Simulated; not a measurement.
# Sm2Cl10, PBE: a self-consistent calculation at fixed positions

Program: an electronic-structure code (development build), plane waves with its own PAW datasets. The cell is disordered. It was generated, and needn't be a real material.

## Input

Lengths are in Å, energies in eV and positions fractional. Keys for the starting density, mixing and convergence are left out.

```yaml
crystal:
  lattice:
    - [6.783285, -0.036436, 0.114381]
    - [-0.012842, 7.489136, -0.579757]
    - [-0.943303, 0.696533, 7.123937]
  atoms:
    - { symbol: Sm, position: [0.895637, 0.738383, 0.624919] }
    - { symbol: Sm, position: [0.321323, 0.342247, 0.037031] }
    - { symbol: Cl, position: [0.101925, 0.31408, 0.570024] }
    - { symbol: Cl, position: [0.348658, 0.839428, 0.44364] }
    - { symbol: Cl, position: [0.618712, 0.716634, 0.177823] }
    - { symbol: Cl, position: [0.03388, 0.704742, 0.158077] }
    - { symbol: Cl, position: [0.026972, 0.056602, 0.290733] }
    - { symbol: Cl, position: [0.347482, 0.891414, 0.905841] }
    - { symbol: Cl, position: [0.745128, 0.01549, 0.973211] }
    - { symbol: Cl, position: [0.617948, 0.13163, 0.461942] }
    - { symbol: Cl, position: [0.464897, 0.478175, 0.500243] }
    - { symbol: Cl, position: [0.819459, 0.387789, 0.256698] }
kpoints:
  mp_grid: { grid: [3, 3, 3], shift: [0.0, 0.5, 0.5] }
magnetization:
  spin_polarized: false
scf:
  occupations: { method: fermi_dirac }
  lower_state_search: "off"
hamiltonian:
  pseudopotentials: { kind: paw }
  xc: pbe
basis:
  ecutwfc: 420
```

## Result

- Free energy: -27279.3837 eV per cell, -2273.2820 eV per atom (its zero depends on the PAW datasets)
- Energy extrapolated to zero smearing: -27278.2747 eV per cell
- Valence electrons: 102
- k-points at the start of the run: 14
- Spin: not polarised

Electrons near each atom are the smooth valence density's integral over a sphere (radii in Å: Sm 1.40, Cl 1.28). The spheres may overlap, only waves up to 11 Å⁻¹ are summed, and the values aren't ionic charges.

| Atom | Electrons |
|---|---|
| Sm 1 | 13.40 |
| Sm 2 | 13.40 |
| Cl 3 | 6.09 |
| Cl 4 | 5.98 |
| Cl 5 | 6.02 |
| Cl 6 | 6.04 |
| Cl 7 | 6.00 |
| Cl 8 | 6.05 |
| Cl 9 | 6.03 |
| Cl 10 | 6.00 |
| Cl 11 | 6.04 |
| Cl 12 | 6.01 |

Long-wave Fourier components of the smooth valence density, as its integral over the cell times exp(-iG·r), in electrons:

| h k l | d, Å | Re | Im |
|---|---|---|---|
| 0 1 0 | 7.510 | -0.33 | 5.52 |
| 0 0 1 | 7.171 | -4.61 | -13.0 |
| 1 0 0 | 6.740 | 2.02 | -1.31 |
| 0 1 1 | 5.237 | -3.99 | -1.94 |
| 1 0 -1 | 5.218 | -7.86 | -10.1 |
| 0 1 -1 | 5.137 | 7.80 | -8.17 |
| 1 -1 0 | 5.031 | 10.4 | -1.70 |
| 1 1 0 | 5.001 | -7.93 | 11.5 |
| 1 0 1 | 4.653 | -5.27 | -6.28 |
| 1 -1 -1 | 4.323 | 2.25 | 5.26 |
| 1 1 -1 | 4.248 | 3.25 | 14.8 |
| 1 1 1 | 3.970 | -11.8 | -3.02 |
| 1 -1 1 | 3.940 | 6.75 | 5.98 |
| 0 2 0 | 3.755 | -13.8 | 12.7 |

This state isn't known to be the ground state.
